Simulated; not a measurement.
# HfAu, r2SCAN: a self-consistent calculation at fixed positions

Program: an electronic-structure code (development build), plane waves with its own PAW datasets. The cell is a known structure type with other elements put in, then strained and with its atoms displaced. It was generated, and needn't be a real material.

## Input

Lengths are in Å, energies in eV and positions fractional. Keys for the starting density, mixing and convergence are left out.

```yaml
crystal:
  lattice:
    - [3.083011, -0.049165, 0.11417]
    - [-0.049165, 3.427094, -0.000546]
    - [0.11417, -0.000546, 3.156762]
  atoms:
    - { symbol: Hf, position: [0.013988, 0.001155, 0.004131] }
    - { symbol: Au, position: [0.499398, 0.505831, 0.510047] }
kpoints:
  mp_grid: { grid: [6, 5, 6], shift: [0.5, 0.5, 0.0] }
magnetization:
  spin_polarized: false
scf:
  occupations: { method: fermi_dirac, width: 0.0113 }
  lower_state_search: "off"
hamiltonian:
  pseudopotentials: { kind: paw }
  xc: r2scan
basis:
  ecutwfc: 500
```

## Result

- Free energy: -28896.9116 eV per cell, -14448.4558 eV per atom (its zero depends on the PAW datasets)
- Energy extrapolated to zero smearing: -28896.9112 eV per cell
- Valence electrons: 45
- k-points at the start of the run: 90
- Spin: not polarised

Electrons near each atom are the smooth valence density's integral over a sphere (radii in Å: Hf 1.40, Au 1.40). The spheres may overlap, only waves up to 11 Å⁻¹ are summed, and the values aren't ionic charges.

| Atom | Electrons |
|---|---|
| Hf 1 | 24.22 |
| Au 2 | 18.33 |

Long-wave Fourier components of the smooth valence density, as its integral over the cell times exp(-iG·r), in electrons:

| h k l | d, Å | Re | Im |
|---|---|---|---|
| 0 1 0 | 3.426 | 5.88 | 0.34 |
| 0 0 1 | 3.150 | 5.72 | 0.31 |
| 1 0 0 | 3.076 | 5.60 | -1.61 |
| 1 -1 0 | 2.324 | 23.0 | -0.78 |
| 0 1 1 | 2.321 | 22.9 | -1.35 |
| 0 1 -1 | 2.317 | 22.9 | 0.50 |
| 1 0 1 | 2.286 | 22.5 | -2.09 |
| 1 1 0 | 2.255 | 22.2 | -1.58 |
| 1 0 -1 | 2.125 | 20.6 | -0.28 |
| 1 -1 1 | 1.921 | 5.03 | -1.08 |
| 1 1 1 | 1.883 | 5.01 | -0.77 |
| 1 -1 -1 | 1.823 | 4.99 | -1.19 |
| 1 1 -1 | 1.788 | 4.91 | -0.90 |
| 0 2 0 | 1.713 | 15.1 | -0.53 |

This state isn't known to be the ground state.
